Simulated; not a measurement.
# IAs4O6K, PBE: a self-consistent calculation at fixed positions

Program: an electronic-structure code (development build), plane waves with its own PAW datasets. The cell is strained, with displaced atoms. It was generated, and needn't be a real material.

## Input

Lengths are in Å, energies in eV and positions fractional. Keys for the starting density, mixing and convergence are left out.

```yaml
crystal:
  lattice:
    - [2.643813, 4.471324, 0.005094]
    - [-2.647187, 4.473272, 0.020294]
    - [-0.026411, 0.02547, 8.985816]
  atoms:
    - { symbol: I, position: [0.018896, 0.005379, 0.000666] }
    - { symbol: As, position: [0.33532, 0.335451, 0.221644] }
    - { symbol: As, position: [0.724855, 0.630029, 0.199113] }
    - { symbol: As, position: [0.337505, 0.346753, 0.78381] }
    - { symbol: As, position: [0.665568, 0.677698, 0.777144] }
    - { symbol: O, position: [0.451277, 0.51766, 0.310497] }
    - { symbol: O, position: [0.496816, 0.018263, 0.315434] }
    - { symbol: O, position: [0.015663, 0.50897, 0.322741] }
    - { symbol: O, position: [0.015833, 0.53216, 0.664518] }
    - { symbol: O, position: [0.535366, 0.963512, 0.67821] }
    - { symbol: O, position: [0.469603, 0.509143, 0.675771] }
    - { symbol: K, position: [0.000959, 0.008771, 0.497598] }
kpoints:
  mp_grid: { grid: [4, 4, 2], shift: [0.5, 0.0, 0.5] }
magnetization:
  spin_polarized: false
scf:
  occupations: { method: fermi_dirac }
  lower_state_search: "off"
hamiltonian:
  pseudopotentials: { kind: paw }
  xc: pbe
basis:
  ecutwfc: 420
```

## Result

- Free energy: -31876.4890 eV per cell, -2656.3741 eV per atom (its zero depends on the PAW datasets)
- Energy extrapolated to zero smearing: -31876.4890 eV per cell
- Valence electrons: 122
- k-points at the start of the run: 16
- Spin: not polarised

Electrons near each atom are the smooth valence density's integral over a sphere (radii in Å: I 1.40, As 1.40, O 0.95, K 1.40). The spheres may overlap, only waves up to 11 Å⁻¹ are summed, and the values aren't ionic charges.

| Atom | Electrons |
|---|---|
| I 1 | 15.11 |
| As 2 | 16.71 |
| As 3 | 14.44 |
| As 4 | 15.27 |
| As 5 | 15.61 |
| O 6 | 5.93 |
| O 7 | 5.79 |
| O 8 | 5.90 |
| O 9 | 5.73 |
| O 10 | 5.94 |
| O 11 | 5.90 |
| K 12 | 7.81 |

Long-wave Fourier components of the smooth valence density, as the integral over the cell of the density times exp(-iG·r), in electrons:

| h k l | d, Å | Re | Im |
|---|---|---|---|
| 0 0 1 | 8.986 | 4.80 | -0.33 |
| 0 1 0 | 4.555 | -17.4 | 1.37 |
| 1 0 0 | 4.552 | -11.0 | -2.66 |
| 0 0 2 | 4.493 | -42.6 | -3.63 |
| 1 1 0 | 4.472 | -15.5 | 4.32 |
| 0 1 1 | 4.076 | 0.38 | 1.13 |
| 1 0 -1 | 4.064 | 6.66 | 5.13 |
| 1 0 1 | 4.058 | 4.68 | -3.13 |
| 0 1 -1 | 4.050 | 9.88 | -2.74 |
| 1 1 1 | 4.013 | 6.29 | -2.54 |
| 1 1 -1 | 3.995 | 4.83 | -5.33 |
| 0 1 2 | 3.211 | 44.7 | 2.06 |
| 1 0 -2 | 3.201 | 34.2 | 0.80 |
| 1 0 2 | 3.194 | 43.2 | -0.82 |

This state isn't known to be the ground state.
